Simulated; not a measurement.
# KMg4Si3, BLYP: a self-consistent calculation at fixed positions

Program: an electronic-structure code (development build), plane waves with its own PAW datasets. The cell is a known structure type with other elements put in, at an estimated volume. It was generated, and needn't be a real material.

## Input

Lengths are in Å, energies in eV and positions fractional. Keys for the starting density, mixing and convergence are left out.

```yaml
crystal:
  lattice:
    - [4.607269, 0.0, 0.0]
    - [0.0, 4.607269, 0.0]
    - [0.0, 0.0, 8.607096]
  atoms:
    - { symbol: K, position: [0.0, 0.0, 0.0] }
    - { symbol: Mg, position: [0.0, 0.5, 0.3176] }
    - { symbol: Mg, position: [0.5, 0.0, 0.3176] }
    - { symbol: Mg, position: [0.0, 0.5, 0.6824] }
    - { symbol: Mg, position: [0.5, 0.0, 0.6824] }
    - { symbol: Si, position: [0.0, 0.0, 0.5] }
    - { symbol: Si, position: [0.5, 0.5, 0.1427] }
    - { symbol: Si, position: [0.5, 0.5, 0.8573] }
kpoints:
  mp_grid: { grid: [4, 4, 2], shift: [0.0, 0.0, 0.0] }
magnetization:
  spin_polarized: false
scf:
  occupations: { method: fermi_dirac, width: 0.0326 }
  lower_state_search: "off"
hamiltonian:
  pseudopotentials: { kind: paw }
  xc: blyp
basis:
  ecutwfc: 420
```

## Result

- Free energy: -11170.2720 eV per cell, -1396.2840 eV per atom (its zero depends on the PAW datasets)
- Energy extrapolated to zero smearing: -11170.2657 eV per cell
- Valence electrons: 61
- k-points at the start of the run: 12
- Spin: not polarised

Electrons near each atom are the smooth valence density's integral over a sphere (radii in Å: K 1.40, Mg 1.40, Si 1.40). The spheres may overlap, only waves up to 11 Å⁻¹ are summed, and the values aren't ionic charges.

| Atom | Electrons |
|---|---|
| K 1 | 7.88 |
| Mg 2 | 8.94 |
| Mg 3 | 8.94 |
| Mg 4 | 8.94 |
| Mg 5 | 8.94 |
| Si 6 | 3.34 |
| Si 7 | 3.27 |
| Si 8 | 3.27 |

Long-wave Fourier components of the smooth valence density, as its integral over the cell times exp(-iG·r), in electrons:

| h k l | d, Å | Re | Im |
|---|---|---|---|
| 0 0 1 | 8.607 | -6.42 | 0.00 |
| 0 1 0 | 4.607 | 4.35 | 0.00 |
| 1 0 0 | 4.607 | 4.35 | 0.00 |
| 0 0 2 | 4.303 | -13.9 | 0.00 |
| 0 1 1 | 4.062 | 1.48 | 0.00 |
| 0 1 -1 | 4.062 | 1.48 | 0.00 |
| 1 0 1 | 4.062 | 1.48 | 0.00 |
| 1 0 -1 | 4.062 | 1.48 | 0.00 |
| 1 1 0 | 3.258 | -19.8 | 0.00 |
| 1 -1 0 | 3.258 | -19.8 | 0.00 |
| 0 1 2 | 3.145 | 7.31 | 0.00 |
| 0 1 -2 | 3.145 | 7.31 | 0.00 |
| 1 0 2 | 3.145 | 7.31 | 0.00 |
| 1 0 -2 | 3.145 | 7.31 | 0.00 |

This state isn't known to be the ground state.
